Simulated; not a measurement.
# CdSiZn3, HSE06: a self-consistent calculation at fixed positions

Program: an electronic-structure code (development build), plane waves with its own PAW datasets. The cell is a known structure type with other elements put in, then strained and with its atoms displaced. It was generated, and needn't be a real material.

## Input

Lengths are in Å, energies in eV and positions fractional. Keys for the starting density, mixing and convergence are left out.

```yaml
crystal:
  lattice:
    - [2.913179, 5.041233, 0.002089]
    - [-2.905467, 5.03678, -0.00273]
    - [0.004859, -0.000373, 5.870122]
  atoms:
    - { symbol: Cd, position: [0.339225, 0.316787, 0.506064] }
    - { symbol: Si, position: [0.990269, 0.010072, 0.342464] }
    - { symbol: Zn, position: [0.993756, 0.658769, 0.241013] }
    - { symbol: Zn, position: [0.339718, 0.009046, 0.223987] }
    - { symbol: Zn, position: [0.661065, 0.337296, 0.239704] }
kpoints:
  mp_grid: { grid: [2, 2, 2], shift: [0, 0, 0] }
magnetization:
  spin_polarized: false
scf:
  occupations: { method: fermi_dirac, width: 0.0156 }
hamiltonian:
  pseudopotentials: { kind: paw }
  xc: hse06
basis:
  ecutwfc: 420
```

## Result

The hybrid ran on the mesh above. Its free energy and density were then corrected to a 4×4×3 mesh, by adding the change that a PBE run showed between the two meshes.

- Free energy: -18845.0238 eV per cell, -3769.0048 eV per atom (its zero depends on the PAW datasets)
- Valence electrons: 60
- k-points at the start of the run: 8
- Spin: not polarised

Electrons near each atom are the smooth valence density's integral over a sphere (radii in Å: Cd 1.40, Si 1.40, Zn 1.40). The spheres may overlap, only waves up to 11 Å⁻¹ are summed, and the values aren't ionic charges.

| Atom | Electrons |
|---|---|
| Cd 1 | 18.80 |
| Si 2 | 3.82 |
| Zn 3 | 11.26 |
| Zn 4 | 11.27 |
| Zn 5 | 11.37 |

Long-wave Fourier components of the smooth valence density, as its integral over the cell times exp(-iG·r), in electrons:

| h k l | d, Å | Re | Im |
|---|---|---|---|
| 0 0 1 | 5.870 | -16.3 | -33.7 |
| 1 0 0 | 5.042 | -7.05 | -13.8 |
| 1 1 0 | 5.039 | -8.42 | 14.3 |
| 0 1 0 | 5.036 | -4.94 | -16.5 |
| 1 0 1 | 3.828 | 7.61 | 10.9 |
| 0 1 -1 | 3.825 | 6.53 | 15.0 |
| 1 1 -1 | 3.824 | 7.19 | -13.1 |
| 1 1 1 | 3.823 | 6.82 | -14.0 |
| 1 0 -1 | 3.822 | 5.63 | 13.5 |
| 0 1 1 | 3.819 | 5.94 | 12.9 |
| 0 0 2 | 2.935 | -11.8 | -4.55 |
| 2 1 0 | 2.911 | 1.58 | 21.6 |
| 1 -1 0 | 2.909 | 2.07 | -23.4 |
| 1 2 0 | 2.907 | 1.46 | -18.9 |

This state isn't known to be the ground state.
